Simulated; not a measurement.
# Ni4Sb4Se3, r2SCAN: a self-consistent calculation at fixed positions

Program: an electronic-structure code (development build), plane waves with its own PAW datasets. The cell is a crystal's, with a point defect. It was generated, and needn't be a real material.

## Input

Lengths are in Å, energies in eV and positions fractional. Keys for the starting density, mixing and convergence are left out.

```yaml
crystal:
  lattice:
    - [6.193422, -0.043642, -0.019451]
    - [-0.043642, 6.206549, 0.002563]
    - [-0.019451, 0.002563, 6.220728]
  atoms:
    - { symbol: Ni, position: [0.984934, 0.982592, 0.00983], spin: 2.0 }
    - { symbol: Ni, position: [0.530182, 0.017736, 0.465059], spin: 2.0 }
    - { symbol: Ni, position: [0.496473, 0.498117, 0.016604], spin: 2.0 }
    - { symbol: Ni, position: [0.019792, 0.477133, 0.502648], spin: 2.0 }
    - { symbol: Sb, position: [0.628779, 0.636838, 0.624453] }
    - { symbol: Sb, position: [0.877936, 0.36005, 0.099835] }
    - { symbol: Sb, position: [0.110941, 0.874426, 0.352949] }
    - { symbol: Sb, position: [0.369074, 0.119588, 0.880949] }
    - { symbol: Se, position: [0.097435, 0.604942, 0.865236] }
    - { symbol: Se, position: [0.871559, 0.113543, 0.624477] }
    - { symbol: Se, position: [0.617233, 0.874025, 0.126297] }
kpoints:
  mp_grid: { grid: [3, 3, 3], shift: [0.5, 0.5, 0.5] }
magnetization:
  spin_polarized: true
scf:
  occupations: { method: fermi_dirac }
hamiltonian:
  pseudopotentials: { kind: paw }
  xc: r2scan
total_charge: 1
basis:
  ecutwfc: 500
```

## Result

- Free energy: -65822.8555 eV per cell, -5983.8960 eV per atom (its zero depends on the PAW datasets)
- Energy extrapolated to zero smearing: -65822.7477 eV per cell
- Valence electrons: 179
- k-points at the start of the run: 14
- Spin: collinear
- Total spin moment of the cell: about 1.1 μB

Electrons near each atom are the smooth valence density's integral over a sphere (radii in Å: Ni 1.38, Sb 1.40, Se 1.40). The spheres may overlap, only waves up to 11 Å⁻¹ are summed, and the values aren't ionic charges. The spin moments are the program's own, from other spheres that don't overlap.

| Atom | Electrons | Spin moment, μB |
|---|---|---|
| Ni 1 | 17.79 | 0.17 |
| Ni 2 | 17.50 | 0.31 |
| Ni 3 | 17.43 | 0.30 |
| Ni 4 | 17.41 | 0.47 |
| Sb 5 | 12.85 | -0.04 |
| Sb 6 | 13.10 | -0.01 |
| Sb 7 | 13.02 | -0.01 |
| Sb 8 | 12.97 | -0.01 |
| Se 9 | 15.07 | 0.01 |
| Se 10 | 15.03 | 0.01 |
| Se 11 | 15.09 | 0.01 |

Long-wave Fourier components of the smooth valence density, as its integral over the cell times exp(-iG·r), in electrons:

| h k l | d, Å | Re | Im |
|---|---|---|---|
| 0 0 1 | 6.221 | 12.7 | 4.52 |
| 0 1 0 | 6.206 | 11.5 | 7.19 |
| 1 0 0 | 6.193 | 12.7 | 14.6 |
| 1 -1 0 | 4.415 | -11.4 | 10.0 |
| 1 0 -1 | 4.403 | -10.1 | -9.56 |
| 0 1 1 | 4.395 | 0.41 | -12.4 |
| 0 1 -1 | 4.392 | -13.4 | 11.7 |
| 1 0 1 | 4.375 | -0.72 | -3.39 |
| 1 1 0 | 4.353 | -3.74 | -1.30 |
| 1 -1 -1 | 3.609 | 33.5 | -11.0 |
| 1 -1 1 | 3.592 | 33.2 | -1.76 |
| 1 1 -1 | 3.573 | 32.3 | 4.95 |
| 1 1 1 | 3.560 | 19.6 | 2.56 |
| 0 0 2 | 3.110 | 53.3 | -10.3 |

This state isn't known to be the ground state.
